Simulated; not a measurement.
# B2, PBE: a self-consistent calculation at fixed positions

Program: an electronic-structure code (development build), plane waves with its own PAW datasets. The system is an isolated atom, molecule or cluster in a periodic box.

## Input

Lengths are in Å, energies in eV and positions fractional. Keys for the starting density, mixing and convergence are left out.

```yaml
crystal:
  lattice:
    - [6.521257, 0.0, 0.0]
    - [0.0, 6.445004, 0.0]
    - [0.0, 0.0, 8.904801]
  atoms:
    - { symbol: B, position: [0.897768, 0.889142, 0.006648] }
    - { symbol: B, position: [0.92662, 0.995473, 0.16268] }
kpoints:
  mp_grid: { grid: [1, 1, 1], shift: [0.0, 0.0, 0.0] }
magnetization:
  spin_polarized: false
scf:
  occupations: { method: fermi_dirac }
  lower_state_search: "off"
hamiltonian:
  pseudopotentials: { kind: paw }
  xc: pbe
basis:
  ecutwfc: 420
```

## Result

- Free energy: -301.9930 eV per cell, -150.9965 eV per atom (its zero depends on the PAW datasets)
- Energy extrapolated to zero smearing: -301.8377 eV per cell
- Valence electrons: 6
- k-points at the start of the run: 1
- Spin: not polarised

Electrons near each atom are the smooth valence density's integral over a sphere (radii in Å: B 1.15). The spheres may overlap, only waves up to 11 Å⁻¹ are summed, and the values aren't ionic charges.

| Atom | Electrons |
|---|---|
| B 1 | 2.39 |
| B 2 | 2.39 |

Long-wave Fourier components of the smooth valence density, as its integral over the cell times exp(-iG·r), in electrons:

| h k l | d, Å | Re | Im |
|---|---|---|---|
| 0 0 1 | 8.905 | 4.10 | -2.41 |
| 1 0 0 | 6.521 | 4.16 | 2.56 |
| 0 1 0 | 6.445 | 4.32 | 1.64 |
| 1 0 1 | 5.261 | 3.72 | 0.07 |
| 1 0 -1 | 5.261 | 1.91 | 3.60 |
| 0 1 1 | 5.221 | 3.01 | -0.51 |
| 0 1 -1 | 5.221 | 2.72 | 3.39 |
| 1 1 0 | 4.584 | 2.25 | 2.92 |
| 1 -1 0 | 4.584 | 3.84 | 0.74 |
| 0 0 2 | 4.452 | 1.10 | -1.98 |
| 1 1 1 | 4.076 | 2.14 | 0.86 |
| 1 1 -1 | 4.076 | 0.45 | 3.61 |
| 1 -1 1 | 4.076 | 3.34 | -1.19 |
| 1 -1 -1 | 4.076 | 2.07 | 1.82 |

This state isn't known to be the ground state.
